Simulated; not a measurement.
# MgSe, PBE: a self-consistent calculation at fixed positions

Program: an electronic-structure code (development build), plane waves with its own PAW datasets. The cell matches entry 9008673 of the Crystallography Open Database, at 1.003 times its volume per atom.

## Input

Lengths are in Å, energies in eV and positions fractional. Keys for the starting density, mixing and convergence are left out.

```yaml
crystal:
  lattice:
    - [0.0, 2.728314, 2.728314]
    - [2.728314, 0.0, 2.728314]
    - [2.728314, 2.728314, 0.0]
  atoms:
    - { symbol: Mg, position: [0.0, 0.0, 0.0] }
    - { symbol: Se, position: [0.5, 0.5, 0.5] }
kpoints:
  mp_grid: { grid: [6, 6, 6], shift: [0.0, 0.0, 0.0] }
magnetization:
  spin_polarized: false
scf:
  occupations: { method: fermi_dirac }
  lower_state_search: "off"
hamiltonian:
  pseudopotentials: { kind: paw }
  xc: pbe
basis:
  ecutwfc: 420
```

## Result

- Free energy: -7395.3521 eV per cell, -3697.6760 eV per atom (its zero depends on the PAW datasets)
- Energy extrapolated to zero smearing: -7395.3521 eV per cell
- Valence electrons: 26
- k-points at the start of the run: 16
- Spin: not polarised

Electrons near each atom are the smooth valence density's integral over a sphere (radii in Å: Mg 1.40, Se 1.40). The spheres may overlap, only waves up to 11 Å⁻¹ are summed, and the values aren't ionic charges.

| Atom | Electrons |
|---|---|
| Mg 1 | 8.89 |
| Se 2 | 15.22 |

Long-wave Fourier components of the smooth valence density, as its integral over the cell times exp(-iG·r), in electrons:

| h k l | d, Å | Re | Im |
|---|---|---|---|
| 0 0 1 | 3.150 | -4.11 | 0.00 |
| 0 1 0 | 3.150 | -4.11 | 0.00 |
| 1 0 0 | 3.150 | -4.11 | 0.00 |
| 1 1 1 | 3.150 | -4.11 | 0.00 |
| 0 1 1 | 2.728 | 17.0 | 0.00 |
| 1 0 1 | 2.728 | 17.0 | 0.00 |
| 1 1 0 | 2.728 | 17.0 | 0.00 |
| 1 2 1 | 1.929 | 13.1 | 0.00 |
| 2 1 1 | 1.929 | 13.1 | 0.00 |
| 0 1 -1 | 1.929 | 13.1 | 0.00 |
| 1 0 -1 | 1.929 | 13.1 | 0.00 |
| 1 1 2 | 1.929 | 13.1 | 0.00 |
| 1 -1 0 | 1.929 | 13.1 | 0.00 |
| 0 1 2 | 1.645 | -1.23 | 0.00 |

This state isn't known to be the ground state.
